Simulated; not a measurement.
# VZn3, PBE with spin-orbit coupling: a self-consistent calculation at fixed positions

Program: an electronic-structure code (development build), plane waves with its own PAW datasets. The cell is strained, with displaced atoms. It was generated, and needn't be a real material.

## Input

Lengths are in Å, energies in eV and positions fractional. Keys for the starting density, mixing and convergence are left out.

```yaml
crystal:
  lattice:
    - [3.870229, -0.007866, 0.025783]
    - [-0.007866, 3.747369, -0.070054]
    - [0.025783, -0.070054, 3.886387]
  atoms:
    - { symbol: V, position: [0.990138, 0.998071, 0.999175], spin: 2, spin_axis: [-0.59651, 0.54574, -0.58851] }
    - { symbol: Zn, position: [0.021434, 0.498382, 0.477999] }
    - { symbol: Zn, position: [0.527004, 0.008861, 0.500228] }
    - { symbol: Zn, position: [0.499037, 0.494992, 0.005972] }
kpoints:
  mp_grid: { grid: [5, 5, 5], shift: [0.5, 0.5, 0.5] }
magnetization:
  noncollinear: true
  spin_orbit: true
scf:
  occupations: { method: fermi_dirac }
hamiltonian:
  pseudopotentials: { kind: paw_fr }
  xc: pbe
basis:
  ecutwfc: 420
```

## Result

- Free energy: -12869.9209 eV per cell, -3217.4802 eV per atom (its zero depends on the PAW datasets)
- Energy extrapolated to zero smearing: -12869.8857 eV per cell
- Valence electrons: 49
- k-points at the start of the run: 125
- Spin: spinor wavefunctions, with every site's spin moment under 0.01 μB

Electrons near each atom are the smooth valence density's integral over a sphere (radii in Å: V 1.40, Zn 1.40). The spheres may overlap, only waves up to 11 Å⁻¹ are summed, and the values aren't ionic charges.

| Atom | Electrons |
|---|---|
| V 1 | 12.14 |
| Zn 2 | 11.56 |
| Zn 3 | 11.56 |
| Zn 4 | 11.55 |

Long-wave Fourier components of the smooth valence density, as the integral over the cell of the density times exp(-iG·r), in electrons:

| h k l | d, Å | Re | Im |
|---|---|---|---|
| 0 0 1 | 3.884 | 0.35 | -1.62 |
| 1 0 0 | 3.870 | 0.29 | 0.89 |
| 0 1 0 | 3.745 | 0.19 | -0.80 |
| 1 0 1 | 2.760 | -0.41 | -0.63 |
| 0 1 -1 | 2.747 | -0.31 | -1.09 |
| 1 0 -1 | 2.724 | -0.12 | 0.92 |
| 1 -1 0 | 2.696 | -0.20 | 2.24 |
| 1 1 0 | 2.686 | -0.09 | 3.62 |
| 0 1 1 | 2.648 | -0.44 | 1.78 |
| 1 -1 1 | 2.253 | 27.3 | -0.93 |
| 1 1 -1 | 2.227 | 26.7 | -2.37 |
| 1 1 1 | 2.192 | 26.5 | -0.95 |
| 1 -1 -1 | 2.179 | 26.3 | -2.30 |
| 0 0 2 | 1.942 | 23.8 | 1.26 |

This state isn't known to be the ground state.
